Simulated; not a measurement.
# TiS2Li, PBE: a self-consistent calculation at fixed positions

Program: an electronic-structure code (development build), plane waves with its own PAW datasets. The cell is strained, with displaced atoms. It was generated, and needn't be a real material.

## Input

Lengths are in Å, energies in eV and positions fractional. Keys for the starting density, mixing and convergence are left out.

```yaml
crystal:
  lattice:
    - [1.668289, 2.819145, -0.060086]
    - [-1.765782, 2.875432, -0.003081]
    - [-0.101979, -0.065241, 6.360195]
  atoms:
    - { symbol: Ti, position: [0.953328, 0.995175, 0.994063], spin: 1, spin_axis: [1.0, 0.0, 0.0] }
    - { symbol: S, position: [0.359423, 0.354319, 0.236415] }
    - { symbol: S, position: [0.651324, 0.676372, 0.762852] }
    - { symbol: Li, position: [0.016772, 0.97874, 0.493323] }
kpoints:
  mp_grid: { grid: [6, 6, 3], shift: [0.5, 0.0, 0.5] }
magnetization:
  noncollinear: true
  spin_orbit: false
  spin_spiral: { q: [0.0, 0.0, 0.5] }
scf:
  occupations: { method: fermi_dirac, width: 0.0444 }
hamiltonian:
  pseudopotentials: { kind: paw }
  xc: pbe
basis:
  ecutwfc: 420
```

## Result

- Free energy: -4513.9790 eV per cell, -1128.4947 eV per atom (its zero depends on the PAW datasets)
- Energy extrapolated to zero smearing: -4513.9715 eV per cell
- Valence electrons: 27
- k-points at the start of the run: 54
- Spin: spinor wavefunctions, with every site's spin moment under 0.01 μB

Electrons near each atom are the smooth valence density's integral over a sphere (radii in Å: Ti 1.40, S 1.32, Li 1.40). The spheres may overlap, only waves up to 11 Å⁻¹ are summed, and the values aren't ionic charges.

| Atom | Electrons |
|---|---|
| Ti 1 | 11.14 |
| S 2 | 5.48 |
| S 3 | 5.52 |
| Li 4 | 2.84 |

Long-wave Fourier components of the smooth valence density, as its integral over the cell times exp(-iG·r), in electrons:

| h k l | d, Å | Re | Im |
|---|---|---|---|
| 0 0 1 | 6.356 | 8.75 | 0.28 |
| 0 0 2 | 3.178 | 3.64 | 0.71 |
| 0 1 0 | 2.984 | 6.32 | 0.75 |
| 1 0 0 | 2.895 | 5.53 | 1.97 |
| 1 1 0 | 2.846 | 6.74 | 2.52 |
| 0 1 1 | 2.719 | 1.04 | 0.53 |
| 0 1 -1 | 2.683 | 8.31 | -0.54 |
| 1 0 -1 | 2.675 | 7.81 | 1.84 |
| 1 1 -1 | 2.619 | 0.62 | 2.41 |
| 1 0 1 | 2.597 | 1.03 | 2.33 |
| 1 1 1 | 2.576 | 7.71 | 1.69 |
| 0 1 2 | 2.194 | 7.72 | 0.82 |
| 1 0 -2 | 2.183 | 8.46 | 0.77 |
| 0 1 -2 | 2.157 | 8.30 | -0.32 |

This state isn't known to be the ground state.
